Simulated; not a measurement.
# AuPdSmSi2, r2SCAN +U with spin-orbit coupling: a self-consistent calculation at fixed positions

Program: an electronic-structure code (development build), plane waves with its own PAW datasets. The cell is a crystal's, with a point defect. It was generated, and needn't be a real material.

## Input

Lengths are in Å, energies in eV and positions fractional. Keys for the starting density, mixing and convergence are left out.

```yaml
crystal:
  lattice:
    - [0.00289, 4.306831, -0.005728]
    - [4.319375, 0.00289, 0.006177]
    - [2.153818, 2.161643, -5.104201]
  atoms:
    - { symbol: Au, position: [0.72785, 0.252532, 0.493736] }
    - { symbol: Pd, position: [0.278448, 0.770476, 0.435084] }
    - { symbol: Sm, position: [0.047815, 0.991369, 0.962635] }
    - { symbol: Si, position: [0.444745, 0.395554, 0.189113] }
    - { symbol: Si, position: [0.576701, 0.634827, 0.758845] }
kpoints:
  mp_grid: { grid: [5, 5, 4], shift: [0.5, 0.5, 0.0] }
magnetization:
  noncollinear: true
  spin_orbit: true
scf:
  occupations: { method: fermi_dirac, width: 0.0666 }
hamiltonian:
  pseudopotentials: { kind: paw_fr }
  xc: r2scan
  hubbard:
    projectors: all-electron-ortho-atomic
    sites: [{ species: Sm, l: f, u_eff: 2.44 }]
basis:
  ecutwfc: 500
```

## Result

- Free energy: -29633.5221 eV per cell, -5926.7044 eV per atom (its zero depends on the PAW datasets)
- Energy extrapolated to zero smearing: -29633.4934 eV per cell
- Valence electrons: 61
- k-points at the start of the run: 51
- Spin: spinor wavefunctions, with every site's spin moment under 0.01 μB

Electrons near each atom are the smooth valence density's integral over a sphere (radii in Å: Au 1.40, Pd 1.40, Sm 1.40, Si 1.40). The spheres may overlap, only waves up to 11 Å⁻¹ are summed, and the values aren't ionic charges.

| Atom | Electrons |
|---|---|
| Au 1 | 18.02 |
| Pd 2 | 17.38 |
| Sm 3 | 13.72 |
| Si 4 | 3.62 |
| Si 5 | 3.57 |

Eigenvalues of the Hubbard occupation matrices (spin and orbital together):

- Sm 3 4f: 0.00 0.00 0.01 0.01 0.01 0.01 0.01 0.01 0.91 0.91 0.94 0.94 0.96 0.96

Long-wave Fourier components of the smooth valence density, as its integral over the cell times exp(-iG·r), in electrons:

| h k l | d, Å | Re | Im |
|---|---|---|---|
| 0 0 1 | 5.104 | -16.7 | -3.62 |
| 0 1 0 | 3.982 | 9.62 | 0.45 |
| 0 1 1 | 3.974 | 10.7 | 3.76 |
| 1 0 1 | 3.972 | 7.91 | -1.41 |
| 1 0 0 | 3.964 | 2.34 | -2.60 |
| 1 1 1 | 3.052 | -12.5 | -3.23 |
| 1 -1 0 | 3.048 | -13.2 | -4.25 |
| 0 1 -1 | 2.677 | 3.37 | -0.16 |
| 1 0 2 | 2.674 | 12.5 | 3.27 |
| 0 1 2 | 2.669 | 1.03 | 1.67 |
| 1 0 -1 | 2.667 | 13.7 | -5.58 |
| 1 -1 1 | 2.621 | 27.1 | 4.67 |
| 1 1 0 | 2.619 | 27.8 | -3.79 |
| 1 1 2 | 2.619 | 26.5 | 8.79 |

A later search on this cell and these settings reached a state 993 meV per atom lower, so the state above isn't the ground state. An open f shell has many self-consistent states, and a run often ends in a higher one.
